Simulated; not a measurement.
# H8K4N4, r2SCAN: a self-consistent calculation at fixed positions

Program: an electronic-structure code (development build), plane waves with its own PAW datasets. The cell is a slab in vacuum. It was generated, and needn't be a real material.

## Input

Lengths are in Å, energies in eV and positions fractional. Keys for the starting density, mixing and convergence are left out.

```yaml
crystal:
  lattice:
    - [4.579528, 0.0, 0.0]
    - [-0.628852, -6.193053, 0.0]
    - [0.0, 0.0, 25.43717922]
  atoms:
    - { symbol: H, position: [0.284986, 0.882081, 0.48497554] }
    - { symbol: H, position: [0.299987, 0.883337, 0.63713522] }
    - { symbol: H, position: [0.701465, 0.112507, 0.40944166] }
    - { symbol: H, position: [0.721106, 0.129973, 0.56017752] }
    - { symbol: H, position: [0.720769, 0.119448, 0.47197156] }
    - { symbol: H, position: [0.711575, 0.128548, 0.62293791] }
    - { symbol: H, position: [0.291629, 0.879757, 0.39753352] }
    - { symbol: H, position: [0.277567, 0.899816, 0.55187567] }
    - { symbol: K, position: [0.245287, 0.295244, 0.36445653] }
    - { symbol: K, position: [0.212859, 0.294541, 0.51665769] }
    - { symbol: K, position: [0.775335, 0.697056, 0.43729887] }
    - { symbol: K, position: [0.759622, 0.710642, 0.59124852] }
    - { symbol: "N", position: [0.277123, 0.764327, 0.36286479] }
    - { symbol: "N", position: [0.286492, 0.79248, 0.51541038] }
    - { symbol: "N", position: [0.706248, 0.225956, 0.44229605] }
    - { symbol: "N", position: [0.701183, 0.223157, 0.59288571] }
kpoints:
  mp_grid: { grid: [4, 3, 1], shift: [0.5, 0.5, 0.0] }
magnetization:
  spin_polarized: false
scf:
  occupations: { method: fermi_dirac }
hamiltonian:
  pseudopotentials: { kind: paw }
  xc: r2scan
basis:
  ecutwfc: 500
efield:
  axis: 3
  dipole_correction: true
```

## Result

- Free energy: -7836.0801 eV per cell, -489.7550 eV per atom (its zero depends on the PAW datasets)
- Energy extrapolated to zero smearing: -7835.9133 eV per cell
- Valence electrons: 64
- k-points at the start of the run: 6
- Spin: not polarised

Electrons near each atom are the smooth valence density's integral over a sphere (radii in Å: H 0.66, K 1.40, N 1.02). The spheres may overlap, only waves up to 11 Å⁻¹ are summed, and the values aren't ionic charges.

| Atom | Electrons |
|---|---|
| H 1 | 1.11 |
| H 2 | 0.52 |
| H 3 | 0.86 |
| H 4 | 0.98 |
| H 5 | 0.99 |
| H 6 | 1.06 |
| H 7 | 0.81 |
| H 8 | 0.78 |
| K 9 | 7.81 |
| K 10 | 7.83 |
| K 11 | 7.84 |
| K 12 | 7.82 |
| N 13 | 4.60 |
| N 14 | 5.13 |
| N 15 | 5.13 |
| N 16 | 5.16 |

Long-wave Fourier components of the smooth valence density, as its integral over the cell times exp(-iG·r), in electrons:

| h k l | d, Å | Re | Im |
|---|---|---|---|
| 0 0 1 | 25.437 | -54.2 | -5.90 |
| 0 0 2 | 12.719 | 30.5 | 6.78 |
| 0 0 3 | 8.479 | -5.42 | -1.93 |
| 0 0 4 | 6.359 | -9.64 | -4.51 |
| 0 1 0 | 6.193 | -0.18 | 0.09 |
| 0 1 1 | 6.017 | -1.48 | 1.69 |
| 0 1 -1 | 6.017 | 1.63 | -1.84 |
| 0 1 2 | 5.568 | 2.10 | -2.40 |
| 0 1 -2 | 5.568 | -1.73 | 2.27 |
| 0 0 5 | 5.087 | 11.4 | 7.12 |
| 0 1 3 | 5.001 | -1.19 | 1.97 |
| 0 1 -3 | 5.001 | 0.26 | -0.88 |
| 1 0 0 | 4.556 | -2.59 | -0.46 |
| 1 0 1 | 4.485 | -6.87 | -1.20 |

This state isn't known to be the ground state.
